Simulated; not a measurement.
# PrAu2Si2, LDA: a self-consistent calculation at fixed positions

Program: an electronic-structure code (development build), plane waves with its own PAW datasets. The cell is a known structure type with other elements put in, then strained and with its atoms displaced. It was generated, and needn't be a real material.

## Input

Lengths are in Å, energies in eV and positions fractional. Keys for the starting density, mixing and convergence are left out.

```yaml
crystal:
  lattice:
    - [-0.000565, 4.417048, -0.001609]
    - [4.418566, -0.000565, 0.00144]
    - [2.207255, 2.210192, -5.355463]
  atoms:
    - { symbol: Pr, position: [0.010982, 0.115998, 0.029894] }
    - { symbol: Au, position: [0.702066, 0.240392, 0.521467] }
    - { symbol: Au, position: [0.181073, 0.716601, 0.462457] }
    - { symbol: Si, position: [0.361953, 0.392967, 0.248688] }
    - { symbol: Si, position: [0.579167, 0.600814, 0.775164] }
kpoints:
  mp_grid: { grid: [5, 5, 4], shift: [0.0, 0.0, 0.5] }
magnetization:
  spin_polarized: false
scf:
  occupations: { method: fermi_dirac }
  lower_state_search: "off"
hamiltonian:
  pseudopotentials: { kind: paw }
  xc: lda
basis:
  ecutwfc: 420
```

## Result

- Free energy: -33700.6071 eV per cell, -6740.1214 eV per atom (its zero depends on the PAW datasets)
- Energy extrapolated to zero smearing: -33700.3743 eV per cell
- Valence electrons: 59
- k-points at the start of the run: 50
- Spin: not polarised

Electrons near each atom are the smooth valence density's integral over a sphere (radii in Å: Pr 1.40, Au 1.40, Si 1.40). The spheres may overlap, only waves up to 11 Å⁻¹ are summed, and the values aren't ionic charges.

| Atom | Electrons |
|---|---|
| Pr 1 | 10.43 |
| Au 2 | 17.96 |
| Au 3 | 18.05 |
| Si 4 | 3.61 |
| Si 5 | 3.34 |

Long-wave Fourier components of the smooth valence density, as its integral over the cell times exp(-iG·r), in electrons:

| h k l | d, Å | Re | Im |
|---|---|---|---|
| 0 0 1 | 5.355 | -21.8 | -3.45 |
| 0 1 0 | 4.086 | 0.53 | -5.72 |
| 1 0 1 | 4.085 | -1.69 | -5.32 |
| 0 1 1 | 4.084 | 9.37 | -4.83 |
| 1 0 0 | 4.082 | 6.57 | -0.50 |
| 1 -1 0 | 3.124 | -16.6 | -1.55 |
| 1 1 1 | 3.123 | -14.1 | -16.7 |
| 0 1 -1 | 2.778 | 2.66 | -2.70 |
| 1 0 2 | 2.778 | 13.7 | 2.07 |
| 0 1 2 | 2.776 | -5.88 | -6.85 |
| 1 0 -1 | 2.776 | 8.24 | 1.62 |
| 1 -1 1 | 2.700 | 24.4 | 7.96 |
| 1 1 2 | 2.698 | 16.7 | 6.12 |
| 1 1 0 | 2.698 | 21.9 | 6.81 |

This state isn't known to be the ground state.
